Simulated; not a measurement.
# Al16P15, r2SCAN: a self-consistent calculation at fixed positions

Program: an electronic-structure code (development build), plane waves with its own PAW datasets. The cell is a crystal's, with a point defect. It was generated, and needn't be a real material.

## Input

Lengths are in Å, energies in eV and positions fractional. Keys for the starting density, mixing and convergence are left out.

```yaml
crystal:
  lattice:
    - [-5.47943933, 5.47943933, 5.47943933]
    - [5.47943933, -5.47943933, 5.47943933]
    - [5.47943933, 5.47943933, -5.47943933]
  atoms:
    - { symbol: Al, position: [0.0, 0.0, 0.0], spin: 0.25 }
    - { symbol: Al, position: [0.0, 0.25, 0.75], spin: 0.25 }
    - { symbol: Al, position: [0.0, 0.5, 0.5] }
    - { symbol: Al, position: [0.0, 0.75, 0.25] }
    - { symbol: Al, position: [0.25, 0.0, 0.75], spin: 0.25 }
    - { symbol: Al, position: [0.25, 0.25, 0.5] }
    - { symbol: Al, position: [0.25, 0.5, 0.25] }
    - { symbol: Al, position: [0.25, 0.75, 0.0] }
    - { symbol: Al, position: [0.5, 0.0, 0.5] }
    - { symbol: Al, position: [0.5, 0.25, 0.25] }
    - { symbol: Al, position: [0.5, 0.5, 0.0] }
    - { symbol: Al, position: [0.5, 0.75, 0.75] }
    - { symbol: Al, position: [0.75, 0.0, 0.25] }
    - { symbol: Al, position: [0.75, 0.25, 0.0] }
    - { symbol: Al, position: [0.75, 0.5, 0.75] }
    - { symbol: Al, position: [0.75, 0.75, 0.5], spin: 0.25 }
    - { symbol: P, position: [0.25, 0.25, 0.25] }
    - { symbol: P, position: [0.25, 0.5, 0.0] }
    - { symbol: P, position: [0.25, 0.75, 0.75] }
    - { symbol: P, position: [0.25, 0.0, 0.5] }
    - { symbol: P, position: [0.5, 0.25, 0.0] }
    - { symbol: P, position: [0.5, 0.5, 0.75] }
    - { symbol: P, position: [0.5, 0.75, 0.5] }
    - { symbol: P, position: [0.5, 0.0, 0.25] }
    - { symbol: P, position: [0.75, 0.25, 0.75] }
    - { symbol: P, position: [0.75, 0.5, 0.5] }
    - { symbol: P, position: [0.75, 0.75, 0.25] }
    - { symbol: P, position: [0.75, 0.0, 0.0] }
    - { symbol: P, position: [0.0, 0.25, 0.5] }
    - { symbol: P, position: [0.0, 0.5, 0.25] }
    - { symbol: P, position: [0.0, 0.75, 0.0] }
kpoints:
  mp_grid: { grid: [3, 3, 3], shift: [0.0, 0.0, 0.0] }
magnetization:
  spin_polarized: true
scf:
  occupations: { method: fermi_dirac }
hamiltonian:
  pseudopotentials: { kind: paw }
  xc: r2scan
basis:
  ecutwfc: 500
```

## Result

- Free energy: -20052.8974 eV per cell, -646.8677 eV per atom (its zero depends on the PAW datasets)
- Energy extrapolated to zero smearing: -20052.7988 eV per cell
- Valence electrons: 123
- k-points at the start of the run: 4
- Spin: collinear
- Total spin moment of the cell: about 0.7 μB

Electrons near each atom are the smooth valence density's integral over a sphere (radii in Å: Al 1.40, P 1.39). The spheres may overlap, only waves up to 11 Å⁻¹ are summed, and the values aren't ionic charges. The spin moments are the program's own, from other spheres that don't overlap.

| Atom | Electrons | Spin moment, μB |
|---|---|---|
| Al 1 | 2.07 | 0.03 |
| Al 2 | 2.07 | 0.03 |
| Al 3 | 2.28 | 0.00 |
| Al 4 | 2.28 | 0.00 |
| Al 5 | 2.07 | 0.03 |
| Al 6 | 2.28 | 0.00 |
| Al 7 | 2.28 | 0.00 |
| Al 8 | 2.28 | 0.00 |
| Al 9 | 2.28 | 0.00 |
| Al 10 | 2.28 | 0.00 |
| Al 11 | 2.28 | 0.00 |
| Al 12 | 2.28 | 0.00 |
| Al 13 | 2.28 | 0.00 |
| Al 14 | 2.28 | 0.00 |
| Al 15 | 2.28 | 0.00 |
| Al 16 | 2.07 | 0.03 |
| P 17 | 4.77 | 0.00 |
| P 18 | 4.77 | 0.00 |
| P 19 | 4.77 | 0.00 |
| P 20 | 4.77 | 0.00 |
| P 21 | 4.77 | 0.00 |
| P 22 | 4.78 | 0.01 |
| P 23 | 4.77 | 0.00 |
| P 24 | 4.78 | 0.01 |
| P 25 | 4.77 | 0.00 |
| P 26 | 4.77 | 0.00 |
| P 27 | 4.77 | 0.00 |
| P 28 | 4.77 | 0.00 |
| P 29 | 4.77 | 0.00 |
| P 30 | 4.78 | 0.01 |
| P 31 | 4.77 | 0.00 |

Long-wave Fourier components of the smooth valence density, as its integral over the cell times exp(-iG·r), in electrons:

| h k l | d, Å | Re | Im |
|---|---|---|---|
| 0 0 1 | 7.749 | 0.00 | -4.33 |
| 0 1 0 | 7.749 | -4.33 | 0.00 |
| 0 1 -1 | 7.749 | 0.00 | 4.33 |
| 1 0 0 | 7.749 | -4.33 | 0.00 |
| 1 0 -1 | 7.749 | 0.00 | 4.33 |
| 1 -1 0 | 7.749 | -4.33 | 0.00 |
| 1 1 -1 | 5.479 | 0.00 | 3.73 |
| 1 -1 1 | 5.479 | 0.00 | -3.73 |
| 1 -1 -1 | 5.479 | 0.00 | 3.73 |
| 0 1 1 | 4.474 | -0.03 | -3.23 |
| 0 1 -2 | 4.474 | 3.23 | -0.03 |
| 0 2 -1 | 4.474 | -0.03 | 3.23 |
| 1 0 1 | 4.474 | -0.03 | -3.23 |
| 1 0 -2 | 4.474 | 3.23 | -0.03 |

This state isn't known to be the ground state.
